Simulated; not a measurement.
# Lu, PBE: a self-consistent calculation at fixed positions

Program: an electronic-structure code (development build), plane waves with its own PAW datasets. The system is an isolated atom, molecule or cluster in a periodic box.

## Input

Lengths are in Å, energies in eV and positions fractional. Keys for the starting density, mixing and convergence are left out.

```yaml
crystal:
  lattice:
    - [8.837266, 0.0, 0.0]
    - [0.0, 8.612078, 0.0]
    - [0.0, 0.0, 8.852591]
  atoms:
    - { symbol: Lu, position: [0.5, 0.5, 0.5], spin: 1.0 }
kpoints:
  mp_grid: { grid: [1, 1, 1], shift: [0.0, 0.0, 0.0] }
magnetization:
  spin_polarized: true
scf:
  occupations: { method: fermi_dirac }
hamiltonian:
  pseudopotentials: { kind: paw }
  xc: pbe
basis:
  ecutwfc: 420
```

## Result

- Free energy: -14728.4088 eV per cell, -14728.4088 eV per atom (its zero depends on the PAW datasets)
- Energy extrapolated to zero smearing: -14728.3271 eV per cell
- Valence electrons: 25
- k-points at the start of the run: 1
- Spin: collinear
- Total spin moment of the cell: about 1.0 μB

Electrons near each atom are the smooth valence density's integral over a sphere (radii in Å: Lu 1.40). The spheres may overlap, only waves up to 11 Å⁻¹ are summed, and the values aren't ionic charges. The spin moments are the program's own, from other spheres that don't overlap.

| Atom | Electrons | Spin moment, μB |
|---|---|---|
| Lu 1 | 22.70 | 0.97 |

Long-wave Fourier components of the smooth valence density, as its integral over the cell times exp(-iG·r), in electrons:

| h k l | d, Å | Re | Im |
|---|---|---|---|
| 0 0 1 | 8.853 | -23.5 | 0.00 |
| 1 0 0 | 8.837 | -23.5 | 0.00 |
| 0 1 0 | 8.612 | -23.4 | 0.00 |
| 1 0 1 | 6.254 | 22.3 | 0.00 |
| 1 0 -1 | 6.254 | 22.3 | 0.00 |
| 0 1 1 | 6.173 | 22.2 | 0.00 |
| 0 1 -1 | 6.173 | 22.2 | 0.00 |
| 1 1 0 | 6.168 | 22.2 | 0.00 |
| 1 -1 0 | 6.168 | 22.2 | 0.00 |
| 1 1 1 | 5.061 | -21.2 | 0.00 |
| 1 1 -1 | 5.061 | -21.2 | 0.00 |
| 1 -1 1 | 5.061 | -21.2 | 0.00 |
| 1 -1 -1 | 5.061 | -21.2 | 0.00 |
| 0 0 2 | 4.426 | 20.4 | 0.00 |

This state isn't known to be the ground state.
